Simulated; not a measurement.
# Pb2CoFBr6, HSE06: a self-consistent calculation at fixed positions

Program: an electronic-structure code (development build), plane waves with its own PAW datasets. The cell is a known structure type with other elements put in, then strained and with its atoms displaced. It was generated, and needn't be a real material.

## Input

Lengths are in Å, energies in eV and positions fractional. Keys for the starting density, mixing and convergence are left out.

```yaml
crystal:
  lattice:
    - [-3.483773, 3.577412, 5.145838]
    - [3.439123, -3.333763, 4.941918]
    - [3.56423, 3.414221, -4.9735]
  atoms:
    - { symbol: Pb, position: [0.257766, 0.70801, 0.468759] }
    - { symbol: Pb, position: [0.736816, 0.254375, 0.514825] }
    - { symbol: Co, position: [0.975747, 0.951829, 0.968156] }
    - { symbol: F, position: [0.51217, 0.536798, 0.036946] }
    - { symbol: Br, position: [0.269005, 0.27619, 0.513669] }
    - { symbol: Br, position: [0.319548, 0.742792, 0.00974] }
    - { symbol: Br, position: [0.758863, 0.742335, 0.497441] }
    - { symbol: Br, position: [0.815514, 0.273821, 0.050669] }
    - { symbol: Br, position: [0.248268, 0.260313, 0.003627] }
    - { symbol: Br, position: [0.705327, 0.741508, 0.016552] }
kpoints:
  mp_grid: { grid: [2, 2, 2], shift: [0, 0, 0] }
magnetization:
  spin_polarized: false
scf:
  occupations: { method: fermi_dirac }
hamiltonian:
  pseudopotentials: { kind: paw }
  xc: hse06
basis:
  ecutwfc: 420
```

## Result

The hybrid ran on the mesh above. Its free energy and density were then corrected to a 3×3×4 mesh, by adding the change that a PBE run showed between the two meshes.

- Free energy: -46460.6774 eV per cell, -4646.0677 eV per atom (its zero depends on the PAW datasets)
- Valence electrons: 94
- k-points at the start of the run: 8
- Spin: not polarised

Electrons near each atom are the smooth valence density's integral over a sphere (radii in Å: Pb 1.40, Co 1.39, F 0.96, Br 1.40). The spheres may overlap, only waves up to 11 Å⁻¹ are summed, and the values aren't ionic charges.

| Atom | Electrons |
|---|---|
| Pb 1 | 11.63 |
| Pb 2 | 11.58 |
| Co 3 | 16.29 |
| F 4 | 6.82 |
| Br 5 | 6.07 |
| Br 6 | 6.23 |
| Br 7 | 6.15 |
| Br 8 | 6.12 |
| Br 9 | 6.04 |
| Br 10 | 6.15 |

Long-wave Fourier components of the smooth valence density, as its integral over the cell times exp(-iG·r), in electrons:

| h k l | d, Å | Re | Im |
|---|---|---|---|
| 1 0 0 | 5.877 | 5.33 | 2.64 |
| 1 0 -1 | 5.777 | 10.1 | -1.88 |
| 0 1 0 | 5.724 | 2.22 | 5.74 |
| 0 1 -1 | 5.613 | 8.69 | 1.46 |
| 1 1 -1 | 5.039 | 10.2 | -4.46 |
| 0 0 1 | 5.003 | 10.2 | -1.75 |
| 1 -1 0 | 4.888 | 11.5 | 5.57 |
| 1 1 0 | 3.601 | 26.7 | 3.30 |
| 2 0 -1 | 3.583 | 30.6 | 2.56 |
| 1 1 -2 | 3.502 | 28.7 | 0.22 |
| 1 -1 -1 | 3.501 | 26.4 | -2.22 |
| 1 -1 1 | 3.492 | 29.8 | 4.33 |
| 0 2 -1 | 3.439 | 26.9 | 5.66 |
| 2 1 -1 | 3.087 | 9.21 | 7.10 |

This state isn't known to be the ground state.
